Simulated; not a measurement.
# N2As2, Hartree-Fock: a self-consistent calculation at fixed positions

Program: an electronic-structure code (development build), plane waves with its own PAW datasets. The cell is a known structure type with other elements put in, then strained and with its atoms displaced. It was generated, and needn't be a real material.

## Input

Lengths are in Å, energies in eV and positions fractional. Keys for the starting density, mixing and convergence are left out.

```yaml
crystal:
  lattice:
    - [1.669097, 2.881526, 0.001181]
    - [-1.658099, 2.875177, 0.010719]
    - [-0.015309, 0.011026, 5.392215]
  atoms:
    - { symbol: "N", position: [0.651495, 0.692414, 0.383664] }
    - { symbol: "N", position: [0.346462, 0.339173, 0.872267] }
    - { symbol: As, position: [0.671505, 0.664858, 0.019843] }
    - { symbol: As, position: [0.317453, 0.351149, 0.496567] }
kpoints:
  mp_grid: { grid: [4, 4, 2], shift: [0, 0, 0] }
magnetization:
  spin_polarized: false
scf:
  occupations: { method: fermi_dirac }
hamiltonian:
  pseudopotentials: { kind: paw }
  xc: hf
basis:
  ecutwfc: 420
```

## Result

The hybrid ran on the mesh above. Its free energy and density were then corrected to a 6×6×4 mesh, by adding the change that a PBE run showed between the two meshes.

- Free energy: -10378.1144 eV per cell, -2594.5286 eV per atom (its zero depends on the PAW datasets)
- Valence electrons: 40
- k-points at the start of the run: 20
- Spin: not polarised

Electrons near each atom are the smooth valence density's integral over a sphere (radii in Å: N 1.02, As 1.40). The spheres may overlap, only waves up to 11 Å⁻¹ are summed, and the values aren't ionic charges.

| Atom | Electrons |
|---|---|
| N 1 | 5.12 |
| N 2 | 4.98 |
| As 3 | 14.23 |
| As 4 | 14.34 |

Long-wave Fourier components of the smooth valence density, as its integral over the cell times exp(-iG·r), in electrons:

| h k l | d, Å | Re | Im |
|---|---|---|---|
| 0 0 1 | 5.392 | -0.32 | -1.61 |
| 1 0 0 | 2.885 | -12.4 | -0.28 |
| 1 1 0 | 2.878 | -13.0 | 0.46 |
| 0 1 0 | 2.876 | -13.7 | 0.83 |
| 0 0 2 | 2.696 | 18.4 | 4.61 |
| 1 0 -1 | 2.547 | -4.53 | 11.8 |
| 0 1 1 | 2.545 | 4.96 | 11.1 |
| 1 1 1 | 2.544 | -4.20 | -10.5 |
| 1 0 1 | 2.541 | 3.81 | 12.9 |
| 1 1 -1 | 2.535 | 4.59 | -12.4 |
| 0 1 -1 | 2.530 | -3.99 | 10.5 |
| 0 1 2 | 1.974 | -6.30 | -0.54 |
| 1 0 -2 | 1.973 | -8.13 | 1.41 |
| 1 1 2 | 1.972 | -9.13 | -1.06 |

This state isn't known to be the ground state.
